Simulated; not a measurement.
# Ir3TaB2, PBE: a self-consistent calculation at fixed positions

Program: an electronic-structure code (development build), plane waves with its own PAW datasets. The cell is a known structure type with other elements put in, then strained and with its atoms displaced. It was generated, and needn't be a real material.

## Input

Lengths are in Å, energies in eV and positions fractional. Keys for the starting density, mixing and convergence are left out.

```yaml
crystal:
  lattice:
    - [2.603586, 4.559401, -0.093886]
    - [-2.744689, 4.640867, -0.177618]
    - [0.047152, -0.088272, 2.900338]
  atoms:
    - { symbol: Ir, position: [0.510498, 0.500755, 0.498908] }
    - { symbol: Ir, position: [0.508955, 0.997958, 0.568162] }
    - { symbol: Ir, position: [0.987954, 0.491447, 0.470524] }
    - { symbol: Ta, position: [0.009767, 0.985596, 0.978935] }
    - { symbol: B, position: [0.349877, 0.309599, 0.984448] }
    - { symbol: B, position: [0.659784, 0.645899, 0.975176] }
kpoints:
  mp_grid: { grid: [4, 4, 6], shift: [0.0, 0.5, 0.0] }
magnetization:
  spin_polarized: false
scf:
  occupations: { method: fermi_dirac }
  lower_state_search: "off"
hamiltonian:
  pseudopotentials: { kind: paw }
  xc: pbe
basis:
  ecutwfc: 420
```

## Result

- Free energy: -46049.6592 eV per cell, -7674.9432 eV per atom (its zero depends on the PAW datasets)
- Energy extrapolated to zero smearing: -46049.6060 eV per cell
- Valence electrons: 70
- k-points at the start of the run: 48
- Spin: not polarised

Electrons near each atom are the smooth valence density's integral over a sphere (radii in Å: Ir 1.40, Ta 1.40, B 1.15). The spheres may overlap, only waves up to 11 Å⁻¹ are summed, and the values aren't ionic charges.

| Atom | Electrons |
|---|---|
| Ir 1 | 16.85 |
| Ir 2 | 16.74 |
| Ir 3 | 16.66 |
| Ta 4 | 11.04 |
| B 5 | 3.73 |
| B 6 | 3.97 |

Long-wave Fourier components of the smooth valence density, as its integral over the cell times exp(-iG·r), in electrons:

| h k l | d, Å | Re | Im |
|---|---|---|---|
| 0 1 0 | 4.679 | -6.03 | 0.08 |
| 1 1 0 | 4.592 | -5.68 | -2.04 |
| 1 0 0 | 4.562 | -6.27 | 2.15 |
| 0 0 1 | 2.896 | -19.1 | 3.40 |
| 1 2 0 | 2.691 | -1.18 | 3.91 |
| 1 -1 0 | 2.672 | -0.99 | -1.42 |
| 2 1 0 | 2.624 | -0.76 | -1.43 |
| 0 1 -1 | 2.527 | 13.0 | -4.96 |
| 1 1 -1 | 2.517 | 11.5 | 2.77 |
| 1 0 -1 | 2.448 | 11.0 | 2.49 |
| 1 0 1 | 2.441 | 10.8 | -5.99 |
| 0 1 1 | 2.402 | 11.7 | 5.76 |
| 1 1 1 | 2.386 | 10.1 | -0.10 |
| 0 2 0 | 2.340 | 25.8 | 1.38 |

This state isn't known to be the ground state.
